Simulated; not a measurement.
# Pt9B3Pr3, PBE: a self-consistent calculation at fixed positions

Program: an electronic-structure code (development build), plane waves with its own PAW datasets. The cell is a slab in vacuum. It was generated, and needn't be a real material.

## Input

Lengths are in Å, energies in eV and positions fractional. Keys for the starting density, mixing and convergence are left out.

```yaml
crystal:
  lattice:
    - [3.86559, 0.0, 0.0]
    - [-0.043726, -3.894226, 0.0]
    - [0.0, 0.0, 23.022898]
  atoms:
    - { symbol: Pt, position: [0.474817, 0.999001, 0.044223] }
    - { symbol: Pt, position: [0.438903, 0.008978, 0.256164] }
    - { symbol: Pt, position: [0.365937, 0.000357, 0.476818] }
    - { symbol: Pt, position: [0.033037, 0.494488, 0.048742] }
    - { symbol: Pt, position: [0.937355, 0.496518, 0.257966] }
    - { symbol: Pt, position: [0.879796, 0.542125, 0.483188] }
    - { symbol: B, position: [0.486274, 0.507817, 0.082071] }
    - { symbol: B, position: [0.425283, 0.514264, 0.290098] }
    - { symbol: B, position: [0.385774, 0.536054, 0.516977] }
    - { symbol: Pr, position: [0.961174, 0.998805, 0.14931] }
    - { symbol: Pr, position: [0.917358, 0.016725, 0.369197] }
    - { symbol: Pr, position: [0.882853, 0.04548, 0.588328] }
    - { symbol: Pt, position: [0.447261, 0.528613, 0.183043] }
    - { symbol: Pt, position: [0.40858, 0.480388, 0.387645] }
    - { symbol: Pt, position: [0.37345, 0.507141, 0.61384] }
kpoints:
  mp_grid: { grid: [5, 5, 1], shift: [0.5, 0.5, 0.0] }
magnetization:
  spin_polarized: false
scf:
  occupations: { method: fermi_dirac }
  lower_state_search: "off"
hamiltonian:
  pseudopotentials: { kind: paw }
  xc: pbe
basis:
  ecutwfc: 420
```

## Result

- Free energy: -133984.9585 eV per cell, -8932.3306 eV per atom (its zero depends on the PAW datasets)
- Energy extrapolated to zero smearing: -133984.3547 eV per cell
- Valence electrons: 210
- k-points at the start of the run: 13
- Spin: not polarised

Electrons near each atom are the smooth valence density's integral over a sphere (radii in Å: Pt 1.40, B 1.15, Pr 1.40). The spheres may overlap, only waves up to 11 Å⁻¹ are summed, and the values aren't ionic charges.

| Atom | Electrons |
|---|---|
| Pt 1 | 17.19 |
| Pt 2 | 17.49 |
| Pt 3 | 17.32 |
| Pt 4 | 17.31 |
| Pt 5 | 17.51 |
| Pt 6 | 17.35 |
| B 7 | 3.36 |
| B 8 | 3.45 |
| B 9 | 3.30 |
| Pr 10 | 10.61 |
| Pr 11 | 10.65 |
| Pr 12 | 10.59 |
| Pt 13 | 17.51 |
| Pt 14 | 17.27 |
| Pt 15 | 17.13 |

Long-wave Fourier components of the smooth valence density, as its integral over the cell times exp(-iG·r), in electrons:

| h k l | d, Å | Re | Im |
|---|---|---|---|
| 0 0 1 | 23.023 | -35.6 | -83.4 |
| 0 0 2 | 11.511 | 24.2 | -32.4 |
| 0 0 3 | 7.674 | -4.80 | 0.63 |
| 0 0 4 | 5.756 | 16.5 | -12.0 |
| 0 0 5 | 4.605 | 19.6 | -47.8 |
| 0 1 0 | 3.894 | -21.9 | 1.13 |
| 1 0 0 | 3.865 | -17.4 | -17.9 |
| 0 1 1 | 3.840 | 8.96 | 6.12 |
| 0 1 -1 | 3.840 | 7.62 | -5.94 |
| 0 0 6 | 3.837 | -12.1 | -8.98 |
| 1 0 1 | 3.812 | 1.10 | 9.31 |
| 1 0 -1 | 3.812 | 7.64 | -4.56 |
| 0 1 2 | 3.689 | 6.65 | 7.74 |
| 0 1 -2 | 3.689 | 2.47 | -4.39 |

This state isn't known to be the ground state.
